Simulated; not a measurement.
# Ho6Cd3, PBE +U: a self-consistent calculation at fixed positions

Program: an electronic-structure code (development build), plane waves with its own PAW datasets. The cell is a known structure type with other elements put in, then strained and with its atoms displaced. It was generated, and needn't be a real material.

## Input

Lengths are in Å, energies in eV and positions fractional. Keys for the starting density, mixing and convergence are left out.

```yaml
crystal:
  lattice:
    - [8.093022, -0.048921, -0.023786]
    - [-4.088878, 7.006804, 0.005476]
    - [-0.012508, -0.003896, 4.254026]
  atoms:
    - { symbol: Ho, position: [0.336649, 0.673773, 0.012477], spin: 4.0 }
    - { symbol: Ho, position: [0.675284, 0.3282, 0.002007], spin: -4.0 }
    - { symbol: Cd, position: [0.249929, 0.000255, 0.008168] }
    - { symbol: Cd, position: [0.753929, 0.749357, 0.011243] }
    - { symbol: Cd, position: [0.004937, 0.255291, 0.003678] }
    - { symbol: Ho, position: [0.002562, 0.997876, 0.520399], spin: 4.0 }
    - { symbol: Ho, position: [0.594139, 0.997378, 0.512539], spin: -4.0 }
    - { symbol: Ho, position: [0.410474, 0.407697, 0.508452], spin: 4.0 }
    - { symbol: Ho, position: [0.997765, 0.585415, 0.51797], spin: -4.0 }
kpoints:
  mp_grid: { grid: [3, 3, 4], shift: [0.5, 0.5, 0.0] }
magnetization:
  spin_polarized: true
scf:
  occupations: { method: fermi_dirac }
hamiltonian:
  pseudopotentials: { kind: paw }
  xc: pbe
  hubbard:
    projectors: all-electron-ortho-atomic
    sites: [{ species: Ho, l: f, u: 5.62, j: 0.76 }]
basis:
  ecutwfc: 420
```

## Result

- Free energy: -92680.9311 eV per cell, -10297.8812 eV per atom (its zero depends on the PAW datasets)
- Energy extrapolated to zero smearing: -92680.8086 eV per cell
- Valence electrons: 186
- k-points at the start of the run: 19
- Spin: collinear
- Total spin moment of the cell: about 0.0 μB

Electrons near each atom are the smooth valence density's integral over a sphere (radii in Å: Ho 1.40, Cd 1.40). The spheres may overlap, only waves up to 11 Å⁻¹ are summed, and the values aren't ionic charges. The spin moments are the program's own, from other spheres that don't overlap.

| Atom | Electrons | Spin moment, μB |
|---|---|---|
| Ho 1 | 19.14 | 3.05 |
| Ho 2 | 19.15 | -3.06 |
| Cd 3 | 18.87 | 0.00 |
| Cd 4 | 18.86 | 0.01 |
| Cd 5 | 18.87 | 0.00 |
| Ho 6 | 19.17 | 3.04 |
| Ho 7 | 19.06 | -3.06 |
| Ho 8 | 19.03 | 3.05 |
| Ho 9 | 19.06 | -3.05 |

Long-wave Fourier components of the smooth valence density, as its integral over the cell times exp(-iG·r), in electrons:

| h k l | d, Å | Re | Im |
|---|---|---|---|
| 1 -1 0 | 7.039 | 3.82 | 0.14 |
| 0 1 0 | 6.982 | 5.79 | -0.04 |
| 1 0 0 | 6.965 | 6.59 | 0.54 |
| 0 0 1 | 4.254 | 15.9 | 2.29 |
| 1 -2 0 | 4.056 | 13.0 | -1.16 |
| 2 -1 0 | 4.046 | 12.1 | -3.16 |
| 1 1 0 | 4.014 | 10.6 | -1.49 |
| 1 -1 -1 | 3.647 | -7.24 | 0.05 |
| 1 0 -1 | 3.640 | -3.25 | -2.55 |
| 0 1 -1 | 3.636 | -5.35 | -0.74 |
| 1 -1 1 | 3.634 | -5.85 | 0.00 |
| 0 1 1 | 3.630 | -3.09 | 1.03 |
| 1 0 1 | 3.621 | -4.84 | 2.10 |
| 2 -2 0 | 3.519 | 15.1 | -2.32 |

A later search on this cell and these settings reached a lower state, so the state above isn't the ground state. An open f shell has many self-consistent states, and a run often ends in a higher one.
